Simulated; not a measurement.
# O6Na4B2Li2, r2SCAN: a self-consistent calculation at fixed positions

Program: an electronic-structure code (development build), plane waves with its own PAW datasets. The cell is a known structure type with other elements put in, then strained and with its atoms displaced. It was generated, and needn't be a real material.

## Input

Lengths are in Å, energies in eV and positions fractional. Keys for the starting density, mixing and convergence are left out.

```yaml
crystal:
  lattice:
    - [4.007218, 2.744517, -0.024049]
    - [3.981956, -2.708121, -0.02451]
    - [1.499255, 0.006105, -6.422368]
  atoms:
    - { symbol: O, position: [0.92197, 0.564422, 0.89239] }
    - { symbol: O, position: [0.42941, 0.075457, 0.081355] }
    - { symbol: Na, position: [0.988593, 0.025555, 0.000492] }
    - { symbol: B, position: [0.487307, 0.205667, 0.203322] }
    - { symbol: B, position: [0.788086, 0.489297, 0.790518] }
    - { symbol: Li, position: [0.540492, 0.746551, 0.017146] }
    - { symbol: Li, position: [0.26838, 0.439077, 0.9642] }
    - { symbol: Na, position: [0.476582, 0.179582, 0.676616] }
    - { symbol: Na, position: [0.84509, 0.500173, 0.31795] }
    - { symbol: O, position: [0.510753, 0.634412, 0.778037] }
    - { symbol: O, position: [0.358867, 0.496857, 0.196821] }
    - { symbol: O, position: [0.700026, 0.048156, 0.333417] }
    - { symbol: O, position: [0.964636, 0.336249, 0.637678] }
    - { symbol: Na, position: [0.165601, 0.823795, 0.512837] }
kpoints:
  mp_grid: { grid: [4, 4, 3], shift: [0.5, 0.0, 0.5] }
magnetization:
  spin_polarized: false
scf:
  occupations: { method: gaussian, width: 0.012 }
  lower_state_search: "off"
hamiltonian:
  pseudopotentials: { kind: paw }
  xc: r2scan
basis:
  ecutwfc: 500
```

## Result

- Free energy: -10100.8381 eV per cell, -721.4884 eV per atom (its zero depends on the PAW datasets)
- Energy extrapolated to zero smearing: -10100.8381 eV per cell
- Valence electrons: 84
- k-points at the start of the run: 24
- Spin: not polarised

Electrons near each atom are the smooth valence density's integral over a sphere (radii in Å: O 0.95, Na 1.40, B 1.15, Li 1.40). The spheres may overlap, only waves up to 11 Å⁻¹ are summed, and the values aren't ionic charges.

| Atom | Electrons |
|---|---|
| O 1 | 6.16 |
| O 2 | 6.15 |
| Na 3 | 8.43 |
| B 4 | 6.50 |
| B 5 | 7.04 |
| Li 6 | 5.80 |
| Li 7 | 5.75 |
| Na 8 | 8.37 |
| Na 9 | 8.40 |
| O 10 | 6.04 |
| O 11 | 6.02 |
| O 12 | 5.88 |
| O 13 | 5.93 |
| Na 14 | 8.22 |

Long-wave Fourier components of the smooth valence density, as its integral over the cell times exp(-iG·r), in electrons:

| h k l | d, Å | Re | Im |
|---|---|---|---|
| 0 0 1 | 6.413 | 5.09 | 1.23 |
| 1 0 0 | 4.482 | -1.10 | 1.93 |
| 0 1 0 | 4.444 | -3.91 | -4.43 |
| 1 0 1 | 3.930 | -0.17 | -0.39 |
| 0 1 1 | 3.905 | 0.59 | -2.85 |
| 1 1 0 | 3.884 | -1.30 | -0.27 |
| 1 1 1 | 3.730 | 4.26 | -1.26 |
| 1 0 -1 | 3.462 | -5.06 | -1.39 |
| 0 1 -1 | 3.444 | 0.29 | 2.65 |
| 0 0 2 | 3.207 | -1.41 | -2.43 |
| 1 1 -1 | 3.025 | -9.66 | 0.53 |
| 1 1 2 | 2.816 | 13.4 | -1.90 |
| 1 0 2 | 2.791 | 0.99 | -0.04 |
| 0 1 2 | 2.783 | 5.72 | -1.01 |

This state isn't known to be the ground state.
